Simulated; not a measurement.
# Sr2CuO2Cl2, r2SCAN: a self-consistent calculation at fixed positions

Program: an electronic-structure code (development build), plane waves with its own PAW datasets. The cell is strained, with displaced atoms. It was generated, and needn't be a real material.

## Input

Lengths are in Å, energies in eV and positions fractional. Keys for the starting density, mixing and convergence are left out.

```yaml
crystal:
  lattice:
    - [0.017725, 3.951058, -0.046836]
    - [3.91207, 0.017725, 0.115937]
    - [1.737137, 2.076403, -7.826671]
  atoms:
    - { symbol: Sr, position: [0.409099, 0.41779, 0.21203] }
    - { symbol: Sr, position: [0.613916, 0.604211, 0.783216] }
    - { symbol: Cu, position: [0.021442, 0.998849, 0.989378] }
    - { symbol: O, position: [0.483573, 0.006391, 0.992518] }
    - { symbol: O, position: [0.998687, 0.491136, 0.99792] }
    - { symbol: Cl, position: [0.201262, 0.177257, 0.632275] }
    - { symbol: Cl, position: [0.803326, 0.818177, 0.374448] }
kpoints:
  mp_grid: { grid: [5, 5, 3], shift: [0.0, 0.0, 0.0] }
magnetization:
  spin_polarized: false
scf:
  occupations: { method: methfessel_paxton, width: 0.1913 }
  lower_state_search: "off"
hamiltonian:
  pseudopotentials: { kind: paw }
  xc: r2scan
basis:
  ecutwfc: 500
```

## Result

- Free energy: -17056.8270 eV per cell, -2436.6896 eV per atom (its zero depends on the PAW datasets)
- Energy extrapolated to zero smearing: -17056.8264 eV per cell
- Valence electrons: 65
- k-points at the start of the run: 38
- Spin: not polarised

Electrons near each atom are the smooth valence density's integral over a sphere (radii in Å: Sr 1.40, Cu 1.40, O 0.95, Cl 1.28). The spheres may overlap, only waves up to 11 Å⁻¹ are summed, and the values aren't ionic charges.

| Atom | Electrons |
|---|---|
| Sr 1 | 8.06 |
| Sr 2 | 8.09 |
| Cu 3 | 19.15 |
| O 4 | 5.73 |
| O 5 | 5.71 |
| Cl 6 | 6.29 |
| Cl 7 | 6.28 |

Long-wave Fourier components of the smooth valence density, as the integral over the cell of the density times exp(-iG·r), in electrons:

| h k l | d, Å | Re | Im |
|---|---|---|---|
| 0 0 1 | 7.849 | 24.8 | 1.81 |
| 0 0 2 | 3.925 | 14.9 | 2.45 |
| 1 0 1 | 3.853 | 11.2 | -1.39 |
| 0 1 0 | 3.845 | 9.95 | 0.38 |
| 1 0 0 | 3.809 | 9.19 | -1.96 |
| 0 1 1 | 3.740 | 10.6 | 1.28 |
| 0 1 -1 | 3.223 | 10.9 | -2.07 |
| 1 0 2 | 3.190 | 12.1 | -0.57 |
| 1 0 -1 | 3.117 | 11.5 | -3.61 |
| 0 1 2 | 3.046 | 12.5 | 1.91 |
| 1 1 1 | 2.792 | 20.1 | -2.86 |
| 1 -1 0 | 2.764 | 19.8 | -2.60 |
| 1 -1 1 | 2.656 | 4.12 | -1.48 |
| 1 1 0 | 2.651 | 3.69 | -2.65 |

This state isn't known to be the ground state.
